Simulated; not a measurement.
# Ba2Ag4S4, RPBE: a self-consistent calculation at fixed positions

Program: an electronic-structure code (development build), plane waves with its own PAW datasets. The cell is a known structure type with other elements put in, at an estimated volume, with no exact symmetry. It was generated, and needn't be a real material.

## Input

Lengths are in Å, energies in eV and positions fractional. Keys for the starting density, mixing and convergence are left out.

```yaml
crystal:
  lattice:
    - [6.61582847, 3.9641281, -0.01786099]
    - [-2.08206752, 3.75072417, 0.00790215]
    - [4.32781967, 0.10947036, 6.99385199]
  atoms:
    - { symbol: Ba, position: [0.014494, 0.981, 0.018139] }
    - { symbol: Ba, position: [0.526055, 0.466605, 0.985222] }
    - { symbol: Ag, position: [0.363324, 0.30013, 0.590781] }
    - { symbol: Ag, position: [0.858354, 0.802675, 0.587836] }
    - { symbol: Ag, position: [0.130554, 0.161531, 0.364932] }
    - { symbol: Ag, position: [0.680761, 0.685845, 0.361774] }
    - { symbol: S, position: [0.064459, 0.513282, 0.219378] }
    - { symbol: S, position: [0.516876, 0.156234, 0.257625] }
    - { symbol: S, position: [0.46367, 0.897008, 0.76531] }
    - { symbol: S, position: [0.96725, 0.390842, 0.7555] }
kpoints:
  mp_grid: { grid: [3, 5, 3], shift: [0.5, 0.5, 0.0] }
magnetization:
  spin_polarized: false
scf:
  occupations: { method: fermi_dirac }
  lower_state_search: "off"
hamiltonian:
  pseudopotentials: { kind: paw }
  xc: rpbe
basis:
  ecutwfc: 420
```

## Result

- Free energy: -45941.7144 eV per cell, -4594.1714 eV per atom (its zero depends on the PAW datasets)
- Energy extrapolated to zero smearing: -45941.7144 eV per cell
- Valence electrons: 120
- k-points at the start of the run: 23
- Spin: not polarised

Electrons near each atom are the smooth valence density's integral over a sphere (radii in Å: Ba 1.40, Ag 1.40, S 1.32). The spheres may overlap, only waves up to 11 Å⁻¹ are summed, and the values aren't ionic charges.

| Atom | Electrons |
|---|---|
| Ba 1 | 7.49 |
| Ba 2 | 7.47 |
| Ag 3 | 18.05 |
| Ag 4 | 17.99 |
| Ag 5 | 18.12 |
| Ag 6 | 17.97 |
| S 7 | 5.54 |
| S 8 | 5.42 |
| S 9 | 5.34 |
| S 10 | 5.31 |

Long-wave Fourier components of the smooth valence density, as the integral over the cell of the density times exp(-iG·r), in electrons:

| h k l | d, Å | Re | Im |
|---|---|---|---|
| 0 0 1 | 7.007 | -35.2 | -7.86 |
| 1 0 0 | 6.768 | 3.78 | 2.35 |
| 1 0 1 | 6.740 | -0.97 | -6.87 |
| 0 1 0 | 4.104 | 0.70 | -2.60 |
| 0 1 -1 | 4.096 | -0.85 | 0.05 |
| 1 0 -1 | 4.003 | -2.82 | 1.97 |
| 1 0 2 | 3.986 | -2.83 | 1.14 |
| 2 0 1 | 3.854 | -19.8 | -4.59 |
| 1 1 0 | 3.801 | -28.6 | -0.44 |
| 1 -1 1 | 3.695 | -29.8 | -3.74 |
| 0 0 2 | 3.503 | 3.60 | 2.17 |
| 2 0 0 | 3.384 | 4.75 | 0.45 |
| 2 0 2 | 3.370 | 43.3 | 7.96 |
| 1 1 1 | 3.342 | 6.92 | -2.17 |

This state isn't known to be the ground state.
